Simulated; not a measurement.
# Cs2TeBr6, ωPBEh: a self-consistent calculation at fixed positions

Program: an electronic-structure code (development build), plane waves with its own PAW datasets. The cell is a known structure type with other elements put in, then strained and with its atoms displaced. It was generated, and needn't be a real material.

## Input

Lengths are in Å, energies in eV and positions fractional. Keys for the starting density, mixing and convergence are left out.

```yaml
crystal:
  lattice:
    - [0.106453, 5.075346, 5.167991]
    - [5.7816, -0.241446, 5.51589]
    - [5.648037, 5.289682, -0.107883]
  atoms:
    - { symbol: Cs, position: [0.26473, 0.249287, 0.254896] }
    - { symbol: Cs, position: [0.749261, 0.749595, 0.747923] }
    - { symbol: Te, position: [0.002436, 0.999952, 0.985105] }
    - { symbol: Br, position: [0.760833, 0.246661, 0.241548] }
    - { symbol: Br, position: [0.235903, 0.769244, 0.240066] }
    - { symbol: Br, position: [0.226271, 0.766235, 0.764972] }
    - { symbol: Br, position: [0.759859, 0.23957, 0.759389] }
    - { symbol: Br, position: [0.248079, 0.241269, 0.758943] }
    - { symbol: Br, position: [0.766727, 0.754462, 0.243071] }
kpoints:
  mp_grid: { grid: [2, 2, 2], shift: [0, 0, 0] }
magnetization:
  spin_polarized: false
scf:
  occupations: { method: gaussian, width: 0.0286 }
hamiltonian:
  pseudopotentials: { kind: paw }
  xc: wpbeh
basis:
  ecutwfc: 420
```

## Result

The hybrid ran on the mesh above. Its free energy and density were then corrected to a 3×3×3 mesh, by adding the change that a PBE run showed between the two meshes.

- Free energy: -35040.7825 eV per cell, -3893.4203 eV per atom (its zero depends on the PAW datasets)
- Valence electrons: 76
- k-points at the start of the run: 8
- Spin: not polarised

Electrons near each atom are the smooth valence density's integral over a sphere (radii in Å: Cs 1.40, Te 1.40, Br 1.40). The spheres may overlap, only waves up to 11 Å⁻¹ are summed, and the values aren't ionic charges.

| Atom | Electrons |
|---|---|
| Cs 1 | 6.68 |
| Cs 2 | 6.68 |
| Te 3 | 13.96 |
| Br 4 | 6.06 |
| Br 5 | 6.13 |
| Br 6 | 6.11 |
| Br 7 | 6.16 |
| Br 8 | 6.10 |
| Br 9 | 6.11 |

Long-wave Fourier components of the smooth valence density, as the integral over the cell of the density times exp(-iG·r), in electrons:

| h k l | d, Å | Re | Im |
|---|---|---|---|
| 0 1 0 | 6.572 | 16.1 | -0.11 |
| 0 0 1 | 6.370 | 15.4 | 1.09 |
| 1 1 1 | 6.176 | 15.8 | 0.81 |
| 1 0 0 | 6.024 | 15.5 | -0.10 |
| 0 1 1 | 5.657 | 11.6 | 1.76 |
| 1 1 0 | 5.377 | 11.5 | 0.49 |
| 1 0 1 | 5.289 | 11.5 | 1.14 |
| 1 2 1 | 3.984 | 11.8 | 0.86 |
| 0 1 -1 | 3.942 | 11.8 | -1.02 |
| 1 -1 0 | 3.868 | 11.8 | -2.08 |
| 1 1 2 | 3.859 | 11.4 | 1.43 |
| 1 0 -1 | 3.816 | 11.6 | -1.57 |
| 2 1 1 | 3.620 | 11.0 | 0.72 |
| 0 2 1 | 3.447 | 10.1 | 1.08 |

This state isn't known to be the ground state.
